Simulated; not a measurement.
# In8Li15Au8, PBE: a self-consistent calculation at fixed positions

Program: an electronic-structure code (development build), plane waves with its own PAW datasets. The cell is a crystal's, with a point defect. It was generated, and needn't be a real material.

## Input

Lengths are in Å, energies in eV and positions fractional. Keys for the starting density, mixing and convergence are left out.

```yaml
crystal:
  lattice:
    - [-0.002645, 6.496565, 6.502475]
    - [9.764852, -3.254241, 0.001991]
    - [6.506882, 6.499424, -0.005504]
  atoms:
    - { symbol: In, position: [0.986107, 0.973968, 0.008277] }
    - { symbol: In, position: [0.989406, 0.98518, 0.509899] }
    - { symbol: In, position: [0.512013, 0.501054, 0.237165] }
    - { symbol: In, position: [0.506043, 0.496708, 0.743807] }
    - { symbol: In, position: [0.49275, 0.997179, 0.029604] }
    - { symbol: In, position: [0.522283, 0.009595, 0.471162] }
    - { symbol: In, position: [0.011582, 0.502747, 0.257543] }
    - { symbol: In, position: [0.007465, 0.51053, 0.737109] }
    - { symbol: Li, position: [0.245017, 0.122682, 0.076428] }
    - { symbol: Li, position: [0.260665, 0.145606, 0.573871] }
    - { symbol: Li, position: [0.742159, 0.62344, 0.323466] }
    - { symbol: Li, position: [0.747858, 0.607652, 0.834536] }
    - { symbol: Li, position: [0.773905, 0.120471, 0.049678] }
    - { symbol: Li, position: [0.719955, 0.108834, 0.56055] }
    - { symbol: Li, position: [0.29681, 0.657799, 0.775206] }
    - { symbol: Au, position: [0.783859, 0.415546, 0.137202] }
    - { symbol: Au, position: [0.756986, 0.388324, 0.65455] }
    - { symbol: Au, position: [0.246839, 0.867689, 0.442525] }
    - { symbol: Au, position: [0.266064, 0.873442, 0.939343] }
    - { symbol: Au, position: [0.279391, 0.399573, 0.140801] }
    - { symbol: Au, position: [0.250604, 0.367918, 0.687576] }
    - { symbol: Au, position: [0.728416, 0.853225, 0.463802] }
    - { symbol: Au, position: [0.739627, 0.850727, 0.991401] }
    - { symbol: Li, position: [0.493176, 0.260853, 0.109775] }
    - { symbol: Li, position: [0.464774, 0.220618, 0.643301] }
    - { symbol: Li, position: [0.032542, 0.773847, 0.334379] }
    - { symbol: Li, position: [0.987756, 0.752983, 0.866683] }
    - { symbol: Li, position: [0.028481, 0.26419, 0.124493] }
    - { symbol: Li, position: [0.997394, 0.226059, 0.644808] }
    - { symbol: Li, position: [0.51541, 0.755932, 0.372325] }
    - { symbol: Li, position: [0.471711, 0.731474, 0.913417] }
kpoints:
  mp_grid: { grid: [3, 3, 3], shift: [0.0, 0.5, 0.5] }
magnetization:
  spin_polarized: false
scf:
  occupations: { method: fermi_dirac }
  lower_state_search: "off"
hamiltonian:
  pseudopotentials: { kind: paw }
  xc: pbe
basis:
  ecutwfc: 420
```

## Result

- Free energy: -153059.9325 eV per cell, -4937.4172 eV per atom (its zero depends on the PAW datasets)
- Energy extrapolated to zero smearing: -153059.7645 eV per cell
- Valence electrons: 301
- k-points at the start of the run: 14
- Spin: not polarised

Electrons near each atom are the smooth valence density's integral over a sphere (radii in Å: In 1.40, Li 1.40, Au 1.40). The spheres may overlap, only waves up to 11 Å⁻¹ are summed, and the values aren't ionic charges.

| Atom | Electrons |
|---|---|
| In 1 | 11.68 |
| In 2 | 11.48 |
| In 3 | 11.60 |
| In 4 | 11.66 |
| In 5 | 11.52 |
| In 6 | 11.54 |
| In 7 | 11.55 |
| In 8 | 11.53 |
| Li 9 | 2.72 |
| Li 10 | 2.75 |
| Li 11 | 2.79 |
| Li 12 | 2.82 |
| Li 13 | 2.74 |
| Li 14 | 2.69 |
| Li 15 | 2.74 |
| Au 16 | 17.89 |
| Au 17 | 17.89 |
| Au 18 | 17.93 |
| Au 19 | 17.88 |
| Au 20 | 17.93 |
| Au 21 | 17.83 |
| Au 22 | 17.90 |
| Au 23 | 18.00 |
| Li 24 | 2.73 |
| Li 25 | 2.76 |
| Li 26 | 2.78 |
| Li 27 | 2.87 |
| Li 28 | 2.74 |
| Li 29 | 2.64 |
| Li 30 | 2.89 |
| Li 31 | 2.82 |

Long-wave Fourier components of the smooth valence density, as its integral over the cell times exp(-iG·r), in electrons:

| h k l | d, Å | Re | Im |
|---|---|---|---|
| 0 1 1 | 7.849 | 1.10 | -4.95 |
| 1 0 1 | 7.838 | 5.23 | -1.02 |
| 0 1 0 | 7.518 | -6.84 | 11.8 |
| 1 -1 0 | 7.511 | 4.83 | -4.56 |
| 1 0 0 | 6.508 | -4.71 | 3.50 |
| 0 0 1 | 5.973 | 7.01 | -0.57 |
| 1 1 1 | 5.970 | -0.65 | 6.00 |
| 0 2 1 | 5.011 | 7.44 | -4.73 |
| 1 -1 1 | 5.008 | 4.84 | 1.53 |
| 1 -2 0 | 4.602 | -3.60 | 3.20 |
| 1 1 2 | 4.598 | 4.56 | 5.60 |
| 1 -1 -1 | 4.401 | 3.53 | -0.04 |
| 1 -2 -1 | 4.401 | -0.52 | -3.95 |
| 2 0 1 | 4.396 | -3.89 | 9.97 |

This state isn't known to be the ground state.
